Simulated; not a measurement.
# S15SeLu8Cd4, r2SCAN: a self-consistent calculation at fixed positions

Program: an electronic-structure code (development build), plane waves with its own PAW datasets. The cell is a crystal's, with a point defect. It was generated, and needn't be a real material.

## Input

Lengths are in Å, energies in eV and positions fractional. Keys for the starting density, mixing and convergence are left out.

```yaml
crystal:
  lattice:
    - [-11.064666, 4.730095, 5.043885]
    - [5.613711, -0.048852, 5.255492]
    - [5.68967, 5.16958, -0.124811]
  atoms:
    - { symbol: S, position: [0.194493, 0.545419, 0.575784] }
    - { symbol: S, position: [0.692096, 0.057671, 0.066824] }
    - { symbol: S, position: [0.175471, 0.058573, 0.051549] }
    - { symbol: S, position: [0.684317, 0.548954, 0.567375] }
    - { symbol: S, position: [0.197315, 0.574203, 0.065159] }
    - { symbol: S, position: [0.691715, 0.046794, 0.586804] }
    - { symbol: S, position: [0.436205, 0.813378, 0.324329] }
    - { symbol: S, position: [0.916982, 0.317713, 0.767606] }
    - { symbol: S, position: [0.434482, 0.811521, 0.818413] }
    - { symbol: S, position: [0.926662, 0.2996, 0.310954] }
    - { symbol: S, position: [0.430784, 0.312839, 0.296153] }
    - { symbol: S, position: [0.940932, 0.791152, 0.822064] }
    - { symbol: S, position: [0.191411, 0.033201, 0.575044] }
    - { symbol: S, position: [0.693683, 0.577743, 0.054692] }
    - { symbol: Se, position: [0.438393, 0.311318, 0.836385] }
    - { symbol: S, position: [0.936348, 0.767312, 0.354883] }
    - { symbol: Lu, position: [0.316617, 0.943882, 0.935215] }
    - { symbol: Lu, position: [0.813278, 0.439525, 0.421667] }
    - { symbol: Lu, position: [0.066553, 0.690318, 0.65756] }
    - { symbol: Lu, position: [0.564925, 0.161686, 0.208262] }
    - { symbol: Lu, position: [0.301064, 0.954834, 0.413712] }
    - { symbol: Lu, position: [0.794141, 0.411059, 0.940105] }
    - { symbol: Lu, position: [0.311756, 0.458899, 0.938536] }
    - { symbol: Lu, position: [0.80686, 0.920141, 0.428381] }
    - { symbol: Cd, position: [0.989577, 0.988855, 0.027568] }
    - { symbol: Cd, position: [0.500154, 0.490779, 0.501932] }
    - { symbol: Cd, position: [0.130077, 0.361566, 0.37862] }
    - { symbol: Cd, position: [0.604505, 0.90844, 0.84825] }
kpoints:
  mp_grid: { grid: [2, 3, 3], shift: [0.0, 0.0, 0.0] }
magnetization:
  spin_polarized: false
scf:
  occupations: { method: gaussian, width: 0.2547 }
  lower_state_search: "off"
hamiltonian:
  pseudopotentials: { kind: paw }
  xc: r2scan
total_charge: -1
basis:
  ecutwfc: 500
```

## Result

- Free energy: -170118.5219 eV per cell, -6075.6615 eV per atom (its zero depends on the PAW datasets)
- Energy extrapolated to zero smearing: -170118.4656 eV per cell
- Valence electrons: 387
- k-points at the start of the run: 10
- Spin: not polarised

Electrons near each atom are the smooth valence density's integral over a sphere (radii in Å: S 1.32, Se 1.40, Lu 1.40, Cd 1.40). The spheres may overlap, only waves up to 11 Å⁻¹ are summed, and the values aren't ionic charges.

| Atom | Electrons |
|---|---|
| S 1 | 5.63 |
| S 2 | 5.79 |
| S 3 | 5.63 |
| S 4 | 5.75 |
| S 5 | 5.56 |
| S 6 | 5.59 |
| S 7 | 5.59 |
| S 8 | 5.61 |
| S 9 | 5.93 |
| S 10 | 5.59 |
| S 11 | 5.66 |
| S 12 | 5.44 |
| S 13 | 5.70 |
| S 14 | 5.50 |
| Se 15 | 15.44 |
| S 16 | 5.88 |
| Lu 17 | 23.10 |
| Lu 18 | 23.30 |
| Lu 19 | 23.25 |
| Lu 20 | 23.05 |
| Lu 21 | 23.01 |
| Lu 22 | 23.08 |
| Lu 23 | 23.15 |
| Lu 24 | 23.00 |
| Cd 25 | 19.00 |
| Cd 26 | 19.19 |
| Cd 27 | 19.02 |
| Cd 28 | 19.47 |

Long-wave Fourier components of the smooth valence density, as its integral over the cell times exp(-iG·r), in electrons:

| h k l | d, Å | Re | Im |
|---|---|---|---|
| 1 0 0 | 11.785 | -13.7 | -3.48 |
| 1 -1 -1 | 6.683 | -3.66 | 3.94 |
| 0 1 0 | 6.421 | 2.87 | -9.86 |
| 0 0 1 | 6.328 | -1.65 | 0.73 |
| 1 0 -1 | 6.282 | -40.8 | -14.3 |
| 1 -1 0 | 6.164 | -27.6 | -36.0 |
| 0 1 1 | 6.067 | -15.8 | -40.4 |
| 2 0 0 | 5.892 | -26.7 | 31.3 |
| 2 -1 -1 | 5.589 | 12.5 | 9.43 |
| 1 1 0 | 5.227 | 1.00 | 13.2 |
| 1 0 1 | 5.063 | -6.97 | -16.3 |
| 2 0 -1 | 4.994 | 0.08 | 4.37 |
| 2 -1 0 | 4.835 | -0.52 | -6.82 |
| 1 1 1 | 4.646 | 1.15 | 6.14 |

This state isn't known to be the ground state.
